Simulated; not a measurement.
# P2ZrH2O6, r2SCAN: a self-consistent calculation at fixed positions

Program: an electronic-structure code (development build), plane waves with its own PAW datasets. The cell is strained, with displaced atoms. It was generated, and needn't be a real material.

## Input

Lengths are in Å, energies in eV and positions fractional. Keys for the starting density, mixing and convergence are left out.

```yaml
crystal:
  lattice:
    - [5.359402, -0.0306, -0.042393]
    - [-2.706201, 4.683906, 0.045679]
    - [-0.043653, 0.029109, 5.418742]
  atoms:
    - { symbol: P, position: [0.331364, 0.655047, 0.279292] }
    - { symbol: P, position: [0.693452, 0.376624, 0.68623] }
    - { symbol: Zr, position: [0.988935, 0.976969, 0.998848] }
    - { symbol: H, position: [0.375821, 0.685871, 0.569011] }
    - { symbol: H, position: [0.673172, 0.305936, 0.460711] }
    - { symbol: O, position: [0.185072, 0.803343, 0.217068] }
    - { symbol: O, position: [0.156828, 0.357798, 0.164351] }
    - { symbol: O, position: [0.61633, 0.830322, 0.226025] }
    - { symbol: O, position: [0.835705, 0.198319, 0.8072] }
    - { symbol: O, position: [0.843401, 0.637176, 0.764695] }
    - { symbol: O, position: [0.324801, 0.163275, 0.773229] }
kpoints:
  mp_grid: { grid: [4, 4, 4], shift: [0.5, 0.0, 0.5] }
magnetization:
  spin_polarized: false
scf:
  occupations: { method: fermi_dirac }
hamiltonian:
  pseudopotentials: { kind: paw }
  xc: r2scan
basis:
  ecutwfc: 500
```

## Result

- Free energy: -9160.7004 eV per cell, -832.7909 eV per atom (its zero depends on the PAW datasets)
- Energy extrapolated to zero smearing: -9160.7004 eV per cell
- Valence electrons: 60
- k-points at the start of the run: 32
- Spin: not polarised

Electrons near each atom are the smooth valence density's integral over a sphere (radii in Å: P 1.39, Zr 1.40, H 0.66, O 0.95). The spheres may overlap, only waves up to 11 Å⁻¹ are summed, and the values aren't ionic charges.

| Atom | Electrons |
|---|---|
| P 1 | 10.32 |
| P 2 | 8.85 |
| Zr 3 | 10.43 |
| H 4 | 0.67 |
| H 5 | 0.88 |
| O 6 | 6.13 |
| O 7 | 5.99 |
| O 8 | 6.17 |
| O 9 | 5.89 |
| O 10 | 6.26 |
| O 11 | 5.78 |

Long-wave Fourier components of the smooth valence density, as the integral over the cell of the density times exp(-iG·r), in electrons:

| h k l | d, Å | Re | Im |
|---|---|---|---|
| 0 0 1 | 5.418 | 13.5 | 0.57 |
| 1 -1 0 | 4.670 | 4.51 | 0.71 |
| 0 1 0 | 4.668 | 6.00 | 1.44 |
| 1 0 0 | 4.625 | 9.27 | -0.80 |
| 1 -1 -1 | 3.571 | -6.53 | 0.22 |
| 0 1 1 | 3.555 | 21.0 | -1.77 |
| 1 0 -1 | 3.533 | 21.7 | -3.97 |
| 0 1 -1 | 3.518 | -5.23 | -0.38 |
| 1 -1 1 | 3.505 | 21.4 | 4.74 |
| 1 0 1 | 3.503 | -1.45 | 1.13 |
| 0 0 2 | 2.709 | -17.0 | -2.46 |
| 1 -2 0 | 2.704 | 1.33 | 0.84 |
| 2 -1 0 | 2.679 | 1.08 | -2.58 |
| 1 1 0 | 2.678 | 0.12 | -1.95 |

This state isn't known to be the ground state.
